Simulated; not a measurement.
# CrEuLi2S4, a composed functional: a self-consistent calculation at fixed positions

Program: an electronic-structure code (development build), plane waves with its own PAW datasets. The cell is a known structure type with other elements put in, at an estimated volume. It was generated, and needn't be a real material.

## Input

Lengths are in Å, energies in eV and positions fractional. Keys for the starting density, mixing and convergence are left out.

```yaml
crystal:
  lattice:
    - [-3.291548, 3.291548, 3.913873]
    - [3.291548, -3.291548, 3.913873]
    - [3.291548, 3.291548, -3.913873]
  atoms:
    - { symbol: Cr, position: [0.0, 0.0, 0.0] }
    - { symbol: Eu, position: [0.5, 0.5, 0.0] }
    - { symbol: Li, position: [0.25, 0.75, 0.5] }
    - { symbol: Li, position: [0.75, 0.25, 0.5] }
    - { symbol: S, position: [0.03526, 0.03526, 0.4132] }
    - { symbol: S, position: [0.96474, 0.37794, 0.0] }
    - { symbol: S, position: [0.62206, 0.62206, 0.5868] }
    - { symbol: S, position: [0.37794, 0.96474, 0.0] }
kpoints:
  mp_grid: { grid: [4, 4, 4], shift: [0.0, 0.0, 0.0] }
magnetization:
  spin_polarized: false
scf:
  occupations: { method: fermi_dirac }
  lower_state_search: "off"
hamiltonian:
  pseudopotentials: { kind: paw }
  xc: { exchange: { rpw86: 0.46, rpbe: 0.54 }, correlation: lda }
basis:
  ecutwfc: 420
```

## Result

- Free energy: -16419.6153 eV per cell, -2052.4519 eV per atom (its zero depends on the PAW datasets)
- Energy extrapolated to zero smearing: -16419.3241 eV per cell
- Valence electrons: 61
- k-points at the start of the run: 13
- Spin: not polarised

Electrons near each atom are the smooth valence density's integral over a sphere (radii in Å: Cr 1.40, Eu 1.40, Li 1.40, S 1.32). The spheres may overlap, only waves up to 11 Å⁻¹ are summed, and the values aren't ionic charges.

| Atom | Electrons |
|---|---|
| Cr 1 | 13.27 |
| Eu 2 | 14.61 |
| Li 3 | 2.84 |
| Li 4 | 2.84 |
| S 5 | 5.40 |
| S 6 | 5.40 |
| S 7 | 5.40 |
| S 8 | 5.40 |

Long-wave Fourier components of the smooth valence density, as its integral over the cell times exp(-iG·r), in electrons:

| h k l | d, Å | Re | Im |
|---|---|---|---|
| 0 1 0 | 5.038 | 0.90 | 0.00 |
| 0 1 -1 | 5.038 | 0.90 | 0.00 |
| 1 0 0 | 5.038 | 0.90 | 0.00 |
| 1 0 -1 | 5.038 | 0.90 | 0.00 |
| 0 0 1 | 4.655 | 21.0 | 0.00 |
| 1 -1 0 | 4.655 | 21.0 | 0.00 |
| 1 1 -1 | 3.914 | 9.71 | 0.00 |
| 1 -1 1 | 3.292 | 13.4 | 0.00 |
| 1 -1 -1 | 3.292 | 13.4 | 0.00 |
| 0 2 -1 | 2.996 | 22.3 | 8.47 |
| 1 1 0 | 2.996 | 22.3 | -8.47 |
| 1 1 -2 | 2.996 | 22.3 | -8.47 |
| 2 0 -1 | 2.996 | 22.3 | 8.47 |
| 0 1 1 | 2.756 | -1.16 | -4.14 |

A later search on this cell and these settings reached a state 9.4 meV per atom lower, so the state above isn't the ground state.
